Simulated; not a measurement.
# Eu4Se8Ge2, a composed functional: a self-consistent calculation at fixed positions

Program: an electronic-structure code (development build), plane waves with its own PAW datasets. The cell is strained, with displaced atoms. It was generated, and needn't be a real material.

## Input

Lengths are in Å, energies in eV and positions fractional. Keys for the starting density, mixing and convergence are left out.

```yaml
crystal:
  lattice:
    - [7.195004, -0.088897, 0.035807]
    - [-0.090055, 7.155802, 0.108364]
    - [-2.658026, 0.155975, 7.757859]
  atoms:
    - { symbol: Eu, position: [0.727275, 0.234067, 0.067094] }
    - { symbol: Eu, position: [0.28826, 0.697593, 0.950188] }
    - { symbol: Eu, position: [0.747149, 0.201429, 0.561916] }
    - { symbol: Eu, position: [0.25638, 0.726876, 0.438485] }
    - { symbol: Se, position: [0.081884, 0.266913, 0.381803] }
    - { symbol: Se, position: [0.922676, 0.775136, 0.649143] }
    - { symbol: Se, position: [0.104714, 0.288865, 0.91935] }
    - { symbol: Se, position: [0.912898, 0.768422, 0.091314] }
    - { symbol: Se, position: [0.513062, 0.493288, 0.263447] }
    - { symbol: Se, position: [0.495592, 0.996284, 0.740924] }
    - { symbol: Ge, position: [0.261564, 0.250247, 0.191972] }
    - { symbol: Ge, position: [0.744181, 0.748055, 0.800588] }
    - { symbol: Se, position: [0.479531, 0.966754, 0.255271] }
    - { symbol: Se, position: [0.504811, 0.470348, 0.753232] }
kpoints:
  mp_grid: { grid: [3, 3, 3], shift: [0.0, 0.5, 0.0] }
magnetization:
  spin_polarized: false
scf:
  occupations: { method: fermi_dirac, width: 0.0305 }
  lower_state_search: "off"
hamiltonian:
  pseudopotentials: { kind: paw }
  xc:
    exchange: { pbe: { weight: 1.0, kappa: 1.163, mu: 0.2157 } }
    correlation: pbesol
basis:
  ecutwfc: 420
```

## Result

- Free energy: -87532.4528 eV per cell, -6252.3181 eV per atom (its zero depends on the PAW datasets)
- Energy extrapolated to zero smearing: -87532.3000 eV per cell
- Valence electrons: 224
- k-points at the start of the run: 14
- Spin: not polarised

Electrons near each atom are the smooth valence density's integral over a sphere (radii in Å: Eu 1.40, Se 1.40, Ge 1.40). The spheres may overlap, only waves up to 11 Å⁻¹ are summed, and the values aren't ionic charges.

| Atom | Electrons |
|---|---|
| Eu 1 | 14.71 |
| Eu 2 | 14.73 |
| Eu 3 | 14.71 |
| Eu 4 | 14.71 |
| Se 5 | 15.09 |
| Se 6 | 15.38 |
| Se 7 | 15.22 |
| Se 8 | 15.09 |
| Se 9 | 15.11 |
| Se 10 | 15.08 |
| Ge 11 | 13.29 |
| Ge 12 | 13.44 |
| Se 13 | 15.07 |
| Se 14 | 15.05 |

Long-wave Fourier components of the smooth valence density, as its integral over the cell times exp(-iG·r), in electrons:

| h k l | d, Å | Re | Im |
|---|---|---|---|
| 0 0 1 | 7.768 | 12.4 | -0.22 |
| 0 1 0 | 7.152 | -2.36 | 0.10 |
| 1 0 0 | 6.818 | -16.6 | -2.07 |
| 1 0 -1 | 6.197 | 27.8 | -1.73 |
| 0 1 1 | 5.345 | -31.3 | 1.73 |
| 0 1 -1 | 5.182 | 16.8 | -0.26 |
| 1 -1 0 | 4.969 | 0.91 | 12.0 |
| 1 1 0 | 4.901 | -0.34 | 12.3 |
| 1 -1 -1 | 4.772 | 8.41 | -3.67 |
| 1 1 -1 | 4.599 | -0.27 | 5.42 |
| 1 0 1 | 4.466 | -23.3 | -0.29 |
| 1 0 -2 | 3.962 | 12.1 | -2.02 |
| 0 0 2 | 3.884 | -23.9 | -0.92 |
| 1 1 1 | 3.804 | -22.9 | 0.28 |

This state isn't known to be the ground state.
